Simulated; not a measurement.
# Cr4O6, revPBE: a self-consistent calculation at fixed positions

Program: an electronic-structure code (development build), plane waves with its own PAW datasets. The cell is strained, with displaced atoms. It was generated, and needn't be a real material.

## Input

Lengths are in Å, energies in eV and positions fractional. Keys for the starting density, mixing and convergence are left out.

```yaml
crystal:
  lattice:
    - [5.36741081, 0.04958958, -0.02817578]
    - [3.1192378, 4.54274231, 0.01464317]
    - [3.07193075, 1.70261426, 4.21292158]
  atoms:
    - { symbol: Cr, position: [0.10919618, 0.10866913, 0.0757809] }
    - { symbol: Cr, position: [0.41537963, 0.37717979, 0.4137992] }
    - { symbol: Cr, position: [0.91516335, 0.89612097, 0.87630032] }
    - { symbol: Cr, position: [0.58211964, 0.63496429, 0.59851001] }
    - { symbol: O, position: [0.7194041, 0.79929792, 0.21871513] }
    - { symbol: O, position: [0.27484219, 0.67407472, 0.79421462] }
    - { symbol: O, position: [0.82468646, 0.2672143, 0.66327513] }
    - { symbol: O, position: [0.28511912, 0.20464412, 0.7718806] }
    - { symbol: O, position: [0.76614064, 0.29359464, 0.18188822] }
    - { symbol: O, position: [0.20023247, 0.75490534, 0.30166734] }
kpoints:
  mp_grid: { grid: [4, 4, 4], shift: [0.5, 0.5, 0.0] }
magnetization:
  spin_polarized: false
scf:
  occupations: { method: fermi_dirac, width: 0.0593 }
  lower_state_search: "off"
hamiltonian:
  pseudopotentials: { kind: paw }
  xc: revpbe
basis:
  ecutwfc: 420
```

## Result

- Free energy: -16913.2210 eV per cell, -1691.3221 eV per atom (its zero depends on the PAW datasets)
- Energy extrapolated to zero smearing: -16913.1746 eV per cell
- Valence electrons: 92
- k-points at the start of the run: 32
- Spin: not polarised

Electrons near each atom are the smooth valence density's integral over a sphere (radii in Å: Cr 1.40, O 0.95). The spheres may overlap, only waves up to 11 Å⁻¹ are summed, and the values aren't ionic charges.

| Atom | Electrons |
|---|---|
| Cr 1 | 19.35 |
| Cr 2 | 17.25 |
| Cr 3 | 17.60 |
| Cr 4 | 18.07 |
| O 5 | 6.24 |
| O 6 | 6.79 |
| O 7 | 6.06 |
| O 8 | 6.91 |
| O 9 | 6.43 |
| O 10 | 6.13 |

Long-wave Fourier components of the smooth valence density, as its integral over the cell times exp(-iG·r), in electrons:

| h k l | d, Å | Re | Im |
|---|---|---|---|
| 1 1 1 | 4.602 | -0.59 | -0.97 |
| 0 0 1 | 4.217 | 0.14 | 3.18 |
| 0 1 0 | 4.185 | 1.01 | -0.08 |
| 1 0 0 | 4.132 | 0.46 | -1.70 |
| 0 1 1 | 3.756 | 18.9 | -0.70 |
| 1 1 0 | 3.710 | 19.5 | -2.05 |
| 1 0 1 | 3.638 | 24.7 | -0.43 |
| 1 2 1 | 2.742 | -38.2 | -0.92 |
| 1 1 2 | 2.729 | -35.1 | -2.71 |
| 2 1 1 | 2.666 | -34.3 | 1.32 |
| 1 0 -1 | 2.548 | 23.3 | -2.13 |
| 0 1 -1 | 2.534 | 24.8 | -1.03 |
| 1 -1 0 | 2.510 | 25.1 | 1.41 |
| 1 2 2 | 2.373 | -2.45 | -5.22 |

This state isn't known to be the ground state.
